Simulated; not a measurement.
# KAuF6, revPBE: a self-consistent calculation at fixed positions

Program: an electronic-structure code (development build), plane waves with its own PAW datasets. The cell is strained, with displaced atoms. It was generated, and needn't be a real material.

## Input

Lengths are in Å, energies in eV and positions fractional. Keys for the starting density, mixing and convergence are left out.

```yaml
crystal:
  lattice:
    - [3.877774, 2.401383, 2.386393]
    - [-3.913889, 2.302698, 2.529484]
    - [-0.103521, -4.467807, 2.248256]
  atoms:
    - { symbol: K, position: [0.499627, 0.493233, 0.504064] }
    - { symbol: Au, position: [0.999674, 0.008231, 0.002861] }
    - { symbol: F, position: [0.300747, 0.277253, 0.951616] }
    - { symbol: F, position: [0.955298, 0.281133, 0.275486] }
    - { symbol: F, position: [0.299125, 0.929133, 0.284532] }
    - { symbol: F, position: [0.053108, 0.705363, 0.730704] }
    - { symbol: F, position: [0.737, 0.711246, 0.035711] }
    - { symbol: F, position: [0.690994, 0.046479, 0.721069] }
kpoints:
  mp_grid: { grid: [4, 4, 4], shift: [0.5, 0.0, 0.0] }
magnetization:
  spin_polarized: false
scf:
  occupations: { method: fermi_dirac, width: 0.0112 }
  lower_state_search: "off"
hamiltonian:
  pseudopotentials: { kind: paw }
  xc: revpbe
basis:
  ecutwfc: 420
```

## Result

- Free energy: -19554.7991 eV per cell, -2444.3499 eV per atom (its zero depends on the PAW datasets)
- Energy extrapolated to zero smearing: -19554.7991 eV per cell
- Valence electrons: 70
- k-points at the start of the run: 32
- Spin: not polarised

Electrons near each atom are the smooth valence density's integral over a sphere (radii in Å: K 1.40, Au 1.40, F 0.96). The spheres may overlap, only waves up to 11 Å⁻¹ are summed, and the values aren't ionic charges.

| Atom | Electrons |
|---|---|
| K 1 | 7.82 |
| Au 2 | 18.35 |
| F 3 | 6.61 |
| F 4 | 6.70 |
| F 5 | 6.64 |
| F 6 | 6.63 |
| F 7 | 6.64 |
| F 8 | 6.66 |

Long-wave Fourier components of the smooth valence density, as the integral over the cell of the density times exp(-iG·r), in electrons:

| h k l | d, Å | Re | Im |
|---|---|---|---|
| 0 1 0 | 5.048 | 14.6 | -0.36 |
| 1 0 0 | 4.937 | 13.7 | -0.18 |
| 0 0 1 | 4.779 | 16.2 | 0.49 |
| 1 0 -1 | 3.968 | 21.3 | 1.89 |
| 1 -1 0 | 3.893 | 17.5 | -0.62 |
| 0 1 -1 | 3.875 | 19.7 | 0.11 |
| 1 1 0 | 3.252 | 8.21 | 0.57 |
| 0 1 1 | 3.171 | 9.23 | -0.81 |
| 1 1 -1 | 3.153 | 19.4 | 2.06 |
| 1 -1 -1 | 3.087 | 17.8 | -0.97 |
| 1 0 1 | 3.070 | 9.76 | -0.58 |
| 1 -1 1 | 2.954 | 19.6 | -0.88 |
| 0 2 0 | 2.524 | 3.27 | -0.95 |
| 2 0 0 | 2.469 | 5.19 | 1.27 |

This state isn't known to be the ground state.
